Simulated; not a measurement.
# OsN, PBE: a self-consistent calculation at fixed positions

Program: an electronic-structure code (development build), plane waves with its own PAW datasets. The cell is a known structure type with other elements put in, then strained and with its atoms displaced. It was generated, and needn't be a real material.

## Input

Lengths are in Å, energies in eV and positions fractional. Keys for the starting density, mixing and convergence are left out.

```yaml
crystal:
  lattice:
    - [-0.034687, 2.173896, 2.202948]
    - [2.200484, -0.055657, 2.223918]
    - [2.138313, 2.132696, 0.006513]
  atoms:
    - { symbol: Os, position: [0.990368, 0.997369, 0.039173] }
    - { symbol: "N", position: [0.540702, 0.421839, 0.52712] }
kpoints:
  mp_grid: { grid: [7, 7, 7], shift: [0.0, 0.0, 0.5] }
magnetization:
  spin_polarized: false
scf:
  occupations: { method: fermi_dirac, width: 0.0196 }
  lower_state_search: "off"
hamiltonian:
  pseudopotentials: { kind: paw }
  xc: pbe
basis:
  ecutwfc: 420
```

## Result

- Free energy: -11765.5936 eV per cell, -5882.7968 eV per atom (its zero depends on the PAW datasets)
- Energy extrapolated to zero smearing: -11765.5920 eV per cell
- Valence electrons: 21
- k-points at the start of the run: 172
- Spin: not polarised

Electrons near each atom are the smooth valence density's integral over a sphere (radii in Å: Os 1.40, N 1.02). The spheres may overlap, only waves up to 11 Å⁻¹ are summed, and the values aren't ionic charges.

| Atom | Electrons |
|---|---|
| Os 1 | 15.08 |
| N 2 | 5.02 |

Long-wave Fourier components of the smooth valence density, as its integral over the cell times exp(-iG·r), in electrons:

| h k l | d, Å | Re | Im |
|---|---|---|---|
| 0 1 0 | 2.585 | 5.10 | -1.31 |
| 1 0 0 | 2.553 | 4.76 | 1.23 |
| 1 1 1 | 2.498 | 4.44 | -1.45 |
| 0 0 1 | 2.489 | 4.34 | -1.32 |
| 1 1 0 | 2.210 | 8.38 | 1.02 |
| 0 1 1 | 2.185 | 8.05 | -0.65 |
| 1 0 1 | 2.179 | 7.98 | -2.05 |
| 1 -1 0 | 1.578 | 3.89 | -0.69 |
| 1 2 1 | 1.563 | 3.90 | 0.18 |
| 0 1 -1 | 1.557 | 3.72 | 1.47 |
| 2 1 1 | 1.547 | 3.96 | -0.53 |
| 1 0 -1 | 1.544 | 3.85 | 0.76 |
| 1 1 2 | 1.510 | 3.49 | -1.18 |
| 1 2 0 | 1.342 | 1.20 | -0.33 |

This state isn't known to be the ground state.
